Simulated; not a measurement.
# Cl2N2Ti2, a composed functional: a self-consistent calculation at fixed positions

Program: an electronic-structure code (development build), plane waves with its own PAW datasets. The cell matches entry 1537490 of the Crystallography Open Database, at 1.047 times its volume per atom.

## Input

Lengths are in Å, energies in eV and positions fractional. Keys for the starting density, mixing and convergence are left out.

```yaml
crystal:
  lattice:
    - [3.99766, 0.0, 0.0]
    - [0.0, 3.308198, 0.0]
    - [0.0, 0.0, 7.923225]
  atoms:
    - { symbol: Cl, position: [0.0, 0.0, 0.33] }
    - { symbol: Cl, position: [0.5, 0.5, 0.67] }
    - { symbol: "N", position: [0.0, 0.0, 0.95] }
    - { symbol: "N", position: [0.5, 0.5, 0.05] }
    - { symbol: Ti, position: [0.0, 0.5, 0.1], spin: 1.0 }
    - { symbol: Ti, position: [0.5, 0.0, 0.9], spin: 1.0 }
kpoints:
  mp_grid: { grid: [3, 3, 1], shift: [0, 0, 0] }
magnetization:
  spin_polarized: true
scf:
  occupations: { method: gaussian, width: 0.1741 }
hamiltonian:
  pseudopotentials: { kind: paw }
  xc:
    exchange: pbe
    correlation: pbe
    exx: { coeff: 0.173, omega: 0.114 }
basis:
  ecutwfc: 420
```

## Result

The hybrid ran on the mesh above. Its free energy and density were then corrected to a 5×5×3 mesh, by adding the change that a PBE run showed between the two meshes.

- Free energy: -7935.8026 eV per cell, -1322.6338 eV per atom (its zero depends on the PAW datasets)
- Valence electrons: 48
- k-points at the start of the run: 4
- Spin: collinear, with every site's spin moment under 0.01 μB

Electrons near each atom are the smooth valence density's integral over a sphere (radii in Å: Cl 1.28, N 1.02, Ti 1.40). The spheres may overlap, only waves up to 11 Å⁻¹ are summed, and the values aren't ionic charges.

| Atom | Electrons |
|---|---|
| Cl 1 | 6.25 |
| Cl 2 | 6.25 |
| N 3 | 4.99 |
| N 4 | 4.99 |
| Ti 5 | 11.36 |
| Ti 6 | 11.36 |

Long-wave Fourier components of the smooth valence density, as its integral over the cell times exp(-iG·r), in electrons:

| h k l | d, Å | Re | Im |
|---|---|---|---|
| 0 0 1 | 7.923 | 20.5 | 0.00 |
| 0 0 2 | 3.962 | 6.91 | 0.00 |
| 1 0 1 | 3.569 | 0.00 | -14.5 |
| 1 0 -1 | 3.569 | 0.00 | 14.5 |
| 0 1 1 | 3.053 | 0.00 | 4.24 |
| 0 1 -1 | 3.053 | 0.00 | -4.24 |
| 1 0 2 | 2.814 | 0.00 | -3.78 |
| 1 0 -2 | 2.814 | 0.00 | 3.78 |
| 0 0 3 | 2.641 | 5.49 | 0.00 |
| 1 1 0 | 2.549 | -1.10 | 0.00 |
| 1 -1 0 | 2.549 | -1.10 | 0.00 |
| 0 1 2 | 2.539 | 0.00 | 19.6 |
| 0 1 -2 | 2.539 | 0.00 | -19.6 |
| 1 1 1 | 2.426 | -6.48 | 0.00 |

This state isn't known to be the ground state.
